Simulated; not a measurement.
# In2Si2Sr, HSE06 with spin-orbit coupling: a self-consistent calculation at fixed positions

Program: an electronic-structure code (development build), plane waves with its own PAW datasets. The cell is a known structure type with other elements put in, then strained and with its atoms displaced. It was generated, and needn't be a real material.

## Input

Lengths are in Å, energies in eV and positions fractional. Keys for the starting density, mixing and convergence are left out.

```yaml
crystal:
  lattice:
    - [-0.014186, 4.552438, -0.007867]
    - [4.549653, -0.014186, 0.005993]
    - [2.260599, 2.278491, -5.415802]
  atoms:
    - { symbol: In, position: [0.713358, 0.268823, 0.48575] }
    - { symbol: In, position: [0.25132, 0.804748, 0.485879] }
    - { symbol: Si, position: [0.341982, 0.327991, 0.241425] }
    - { symbol: Si, position: [0.60463, 0.662087, 0.72769] }
    - { symbol: Sr, position: [0.973491, 0.957934, 0.014979] }
kpoints:
  mp_grid: { grid: [3, 3, 2], shift: [0, 0, 0] }
magnetization:
  noncollinear: true
  spin_orbit: true
scf:
  occupations: { method: fermi_dirac }
hamiltonian:
  pseudopotentials: { kind: paw_fr }
  xc: hse06
basis:
  ecutwfc: 420
```

## Result

The hybrid ran on the mesh above. Its free energy and density were then corrected to a 4×4×4 mesh, by adding the change that a PBE run showed between the two meshes.

- Free energy: -16016.9541 eV per cell, -3203.3908 eV per atom (its zero depends on the PAW datasets)
- Valence electrons: 44
- k-points at the start of the run: 10
- Spin: spinor wavefunctions, with every site's spin moment under 0.01 μB

Electrons near each atom are the smooth valence density's integral over a sphere (radii in Å: In 1.40, Si 1.40, Sr 1.40). The spheres may overlap, only waves up to 11 Å⁻¹ are summed, and the values aren't ionic charges.

| Atom | Electrons |
|---|---|
| In 1 | 11.70 |
| In 2 | 11.82 |
| Si 3 | 3.48 |
| Si 4 | 3.35 |
| Sr 5 | 8.03 |

Long-wave Fourier components of the smooth valence density, as its integral over the cell times exp(-iG·r), in electrons:

| h k l | d, Å | Re | Im |
|---|---|---|---|
| 0 0 1 | 5.415 | -14.2 | -2.65 |
| 1 0 1 | 4.202 | 5.64 | 0.12 |
| 0 1 0 | 4.198 | 6.07 | 1.11 |
| 1 0 0 | 4.191 | 1.13 | 0.30 |
| 0 1 1 | 4.191 | 0.51 | 0.94 |
| 1 -1 0 | 3.228 | -7.69 | -5.57 |
| 1 1 1 | 3.208 | -8.55 | 2.87 |
| 1 0 2 | 2.833 | 3.89 | -0.10 |
| 0 1 -1 | 2.832 | 4.09 | 1.93 |
| 0 1 2 | 2.824 | 6.90 | 0.47 |
| 1 0 -1 | 2.824 | 7.19 | 1.23 |
| 1 -1 1 | 2.778 | 16.4 | 4.99 |
| 1 -1 -1 | 2.768 | 17.9 | 3.52 |
| 1 1 2 | 2.761 | 17.9 | 1.88 |

This state isn't known to be the ground state.
